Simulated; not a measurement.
# Ca2Au4S8, RPBE: a self-consistent calculation at fixed positions

Program: an electronic-structure code (development build), plane waves with its own PAW datasets. The cell is a slab in vacuum. It was generated, and needn't be a real material.

## Input

Lengths are in Å, energies in eV and positions fractional. Keys for the starting density, mixing and convergence are left out.

```yaml
crystal:
  lattice:
    - [6.973369, 0.0, 0.0]
    - [3.661405, 6.630487, 0.0]
    - [0.0, 0.0, 22.17789085]
  atoms:
    - { symbol: Ca, position: [0.943556, 0.726077, 0.59532517] }
    - { symbol: Ca, position: [0.904112, 0.847008, 0.38326458] }
    - { symbol: Au, position: [0.255884, 0.062475, 0.61673542] }
    - { symbol: Au, position: [0.364641, 0.315044, 0.47678423] }
    - { symbol: Au, position: [0.391059, 0.773584, 0.49109596] }
    - { symbol: Au, position: [0.916713, 0.284524, 0.48325724] }
    - { symbol: S, position: [0.267098, 0.293606, 0.57291678] }
    - { symbol: S, position: [0.222163, 0.597659, 0.47956317] }
    - { symbol: S, position: [0.164747, 0.999193, 0.41615122] }
    - { symbol: S, position: [0.840359, 0.445331, 0.3914056] }
    - { symbol: S, position: [0.49473, 0.265292, 0.38610246] }
    - { symbol: S, position: [0.605159, 0.929949, 0.49177787] }
    - { symbol: S, position: [0.630249, 0.565581, 0.5434967] }
    - { symbol: S, position: [0.887378, 0.143887, 0.55889086] }
kpoints:
  mp_grid: { grid: [3, 3, 1], shift: [0.5, 0.0, 0.0] }
magnetization:
  spin_polarized: false
scf:
  occupations: { method: fermi_dirac }
  lower_state_search: "off"
hamiltonian:
  pseudopotentials: { kind: paw }
  xc: rpbe
efield:
  axis: 3
  dipole_correction: true
basis:
  ecutwfc: 420
```

## Result

- Free energy: -63535.8913 eV per cell, -4538.2779 eV per atom (its zero depends on the PAW datasets)
- Energy extrapolated to zero smearing: -63535.7422 eV per cell
- Valence electrons: 144
- k-points at the start of the run: 5
- Spin: not polarised

Electrons near each atom are the smooth valence density's integral over a sphere (radii in Å: Ca 1.40, Au 1.40, S 1.32). The spheres may overlap, only waves up to 11 Å⁻¹ are summed, and the values aren't ionic charges.

| Atom | Electrons |
|---|---|
| Ca 1 | 8.26 |
| Ca 2 | 8.32 |
| Au 3 | 18.03 |
| Au 4 | 18.72 |
| Au 5 | 18.55 |
| Au 6 | 18.24 |
| S 7 | 5.87 |
| S 8 | 6.56 |
| S 9 | 5.35 |
| S 10 | 5.20 |
| S 11 | 5.36 |
| S 12 | 5.35 |
| S 13 | 5.76 |
| S 14 | 5.62 |

Long-wave Fourier components of the smooth valence density, as its integral over the cell times exp(-iG·r), in electrons:

| h k l | d, Å | Re | Im |
|---|---|---|---|
| 0 0 1 | 22.178 | -128 | 0.43 |
| 0 0 2 | 11.089 | 88.3 | 0.47 |
| 0 0 3 | 7.393 | -43.7 | -3.59 |
| 0 1 0 | 6.630 | 8.63 | -15.7 |
| 0 1 1 | 6.353 | -3.95 | 22.5 |
| 0 1 -1 | 6.353 | -4.75 | 6.03 |
| 1 1 0 | 6.238 | -3.48 | -17.7 |
| 1 0 0 | 6.104 | 1.16 | -24.1 |
| 1 1 1 | 6.005 | 11.8 | 8.97 |
| 1 1 -1 | 6.005 | -9.60 | 23.8 |
| 1 0 1 | 5.886 | 12.3 | 22.0 |
| 1 0 -1 | 5.886 | -9.66 | 20.5 |
| 0 1 2 | 5.691 | -5.44 | -22.5 |
| 0 1 -2 | 5.691 | -6.45 | 0.96 |

This state isn't known to be the ground state.
